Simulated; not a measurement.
# Au8Ba6Ni2, PBE: a self-consistent calculation at fixed positions

Program: an electronic-structure code (development build), plane waves with its own PAW datasets. The cell is a known structure type with other elements put in, then strained and with its atoms displaced. It was generated, and needn't be a real material.

## Input

Lengths are in Å, energies in eV and positions fractional. Keys for the starting density, mixing and convergence are left out.

```yaml
crystal:
  lattice:
    - [7.820163, -0.078962, -0.000797]
    - [3.008118, 7.046686, 0.022776]
    - [3.059482, 1.991292, 7.125509]
  atoms:
    - { symbol: Au, position: [0.016885, 0.485059, 0.261487] }
    - { symbol: Au, position: [0.26973, 0.987235, 0.498788] }
    - { symbol: Au, position: [0.498684, 0.249564, 0.987332] }
    - { symbol: Au, position: [0.045451, 0.49166, 0.709231] }
    - { symbol: Au, position: [0.747092, 0.99566, 0.50676] }
    - { symbol: Au, position: [0.462654, 0.714877, 0.009522] }
    - { symbol: Ba, position: [0.675882, 0.827665, 0.247341] }
    - { symbol: Ba, position: [0.259094, 0.650121, 0.839238] }
    - { symbol: Ba, position: [0.828735, 0.24731, 0.665494] }
    - { symbol: Ba, position: [0.34751, 0.146273, 0.743961] }
    - { symbol: Ba, position: [0.77727, 0.325903, 0.149833] }
    - { symbol: Ba, position: [0.153198, 0.778907, 0.342346] }
    - { symbol: Au, position: [0.988871, 0.997617, 0.998306] }
    - { symbol: Au, position: [0.485699, 0.525417, 0.488321] }
    - { symbol: Ni, position: [0.269195, 0.23429, 0.236213] }
    - { symbol: Ni, position: [0.747624, 0.768264, 0.76155] }
kpoints:
  mp_grid: { grid: [3, 3, 3], shift: [0.0, 0.0, 0.0] }
magnetization:
  spin_polarized: false
scf:
  occupations: { method: fermi_dirac }
  lower_state_search: "off"
hamiltonian:
  pseudopotentials: { kind: paw }
  xc: pbe
basis:
  ecutwfc: 420
```

## Result

- Free energy: -152570.2223 eV per cell, -9535.6389 eV per atom (its zero depends on the PAW datasets)
- Energy extrapolated to zero smearing: -152570.0813 eV per cell
- Valence electrons: 248
- k-points at the start of the run: 14
- Spin: not polarised

Electrons near each atom are the smooth valence density's integral over a sphere (radii in Å: Au 1.40, Ba 1.40, Ni 1.38). The spheres may overlap, only waves up to 11 Å⁻¹ are summed, and the values aren't ionic charges.

| Atom | Electrons |
|---|---|
| Au 1 | 18.09 |
| Au 2 | 18.09 |
| Au 3 | 18.18 |
| Au 4 | 18.00 |
| Au 5 | 18.19 |
| Au 6 | 18.01 |
| Ba 7 | 7.53 |
| Ba 8 | 7.59 |
| Ba 9 | 7.51 |
| Ba 10 | 7.54 |
| Ba 11 | 7.49 |
| Ba 12 | 7.57 |
| Au 13 | 18.01 |
| Au 14 | 17.97 |
| Ni 15 | 18.53 |
| Ni 16 | 18.00 |

Long-wave Fourier components of the smooth valence density, as its integral over the cell times exp(-iG·r), in electrons:

| h k l | d, Å | Re | Im |
|---|---|---|---|
| 0 0 1 | 7.119 | -2.62 | -0.11 |
| 1 0 0 | 6.948 | -3.99 | -10.0 |
| 0 1 0 | 6.802 | 1.92 | 1.86 |
| 1 1 1 | 5.997 | 2.22 | 2.99 |
| 1 0 1 | 5.833 | -23.7 | -0.69 |
| 0 1 1 | 5.779 | -20.2 | -3.00 |
| 1 1 0 | 5.724 | -16.8 | 7.09 |
| 1 0 -1 | 4.407 | 13.5 | 0.84 |
| 0 1 -1 | 4.354 | 15.9 | -6.36 |
| 1 -1 0 | 4.298 | 14.6 | 11.2 |
| 1 1 2 | 3.936 | 81.8 | 4.47 |
| 2 1 1 | 3.861 | 69.9 | -4.85 |
| 1 2 1 | 3.795 | 74.1 | 4.04 |
| 1 1 -1 | 3.708 | 16.4 | 2.70 |

This state isn't known to be the ground state.
